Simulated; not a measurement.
# Ge4Lu2Be4, r2SCAN: a self-consistent calculation at fixed positions

Program: an electronic-structure code (development build), plane waves with its own PAW datasets. The cell is a known structure type with other elements put in, then strained and with its atoms displaced. It was generated, and needn't be a real material.

## Input

Lengths are in Å, energies in eV and positions fractional. Keys for the starting density, mixing and convergence are left out.

```yaml
crystal:
  lattice:
    - [4.050206, -0.003864, -0.006008]
    - [-0.003864, 4.07075, -0.028069]
    - [-0.014826, -0.069264, 10.049648]
  atoms:
    - { symbol: Ge, position: [0.28383, 0.274228, 0.382053] }
    - { symbol: Ge, position: [0.753648, 0.780772, 0.649773] }
    - { symbol: Lu, position: [0.251149, 0.215016, 0.745738] }
    - { symbol: Lu, position: [0.768124, 0.805525, 0.265625] }
    - { symbol: Be, position: [0.236635, 0.212672, 0.121561] }
    - { symbol: Be, position: [0.710366, 0.791298, 0.894922] }
    - { symbol: Ge, position: [0.697511, 0.271547, 0.986444] }
    - { symbol: Ge, position: [0.243063, 0.743313, 0.975467] }
    - { symbol: Be, position: [0.757399, 0.255057, 0.481915] }
    - { symbol: Be, position: [0.288453, 0.711435, 0.492792] }
kpoints:
  mp_grid: { grid: [5, 5, 2], shift: [0.5, 0.5, 0.0] }
magnetization:
  spin_polarized: false
scf:
  occupations: { method: fermi_dirac }
  lower_state_search: "off"
hamiltonian:
  pseudopotentials: { kind: paw }
  xc: r2scan
basis:
  ecutwfc: 500
```

## Result

- Free energy: -47072.6616 eV per cell, -4707.2662 eV per atom (its zero depends on the PAW datasets)
- Energy extrapolated to zero smearing: -47072.6068 eV per cell
- Valence electrons: 114
- k-points at the start of the run: 26
- Spin: not polarised

Electrons near each atom are the smooth valence density's integral over a sphere (radii in Å: Ge 1.40, Lu 1.40, Be 1.31). The spheres may overlap, only waves up to 11 Å⁻¹ are summed, and the values aren't ionic charges.

| Atom | Electrons |
|---|---|
| Ge 1 | 13.29 |
| Ge 2 | 13.06 |
| Lu 3 | 22.78 |
| Lu 4 | 22.73 |
| Be 5 | 1.80 |
| Be 6 | 2.40 |
| Ge 7 | 13.18 |
| Ge 8 | 13.21 |
| Be 9 | 1.86 |
| Be 10 | 1.90 |

Long-wave Fourier components of the smooth valence density, as its integral over the cell times exp(-iG·r), in electrons:

| h k l | d, Å | Re | Im |
|---|---|---|---|
| 0 0 1 | 10.049 | 4.99 | 4.71 |
| 0 0 2 | 5.024 | -18.5 | 9.64 |
| 0 1 0 | 4.071 | 9.93 | -0.70 |
| 1 0 0 | 4.050 | -3.55 | -0.43 |
| 0 1 -1 | 3.791 | -20.8 | 0.21 |
| 1 0 -1 | 3.760 | -23.5 | 0.64 |
| 0 1 1 | 3.755 | 16.6 | 0.79 |
| 1 0 1 | 3.753 | 20.1 | -1.33 |
| 0 0 3 | 3.350 | 39.9 | 1.27 |
| 0 1 -2 | 3.184 | -25.0 | -0.32 |
| 1 0 -2 | 3.158 | -20.0 | -0.91 |
| 1 0 2 | 3.149 | 9.88 | -6.13 |
| 0 1 2 | 3.142 | 0.15 | -5.74 |
| 1 -1 0 | 2.874 | 33.3 | -2.66 |

This state isn't known to be the ground state.
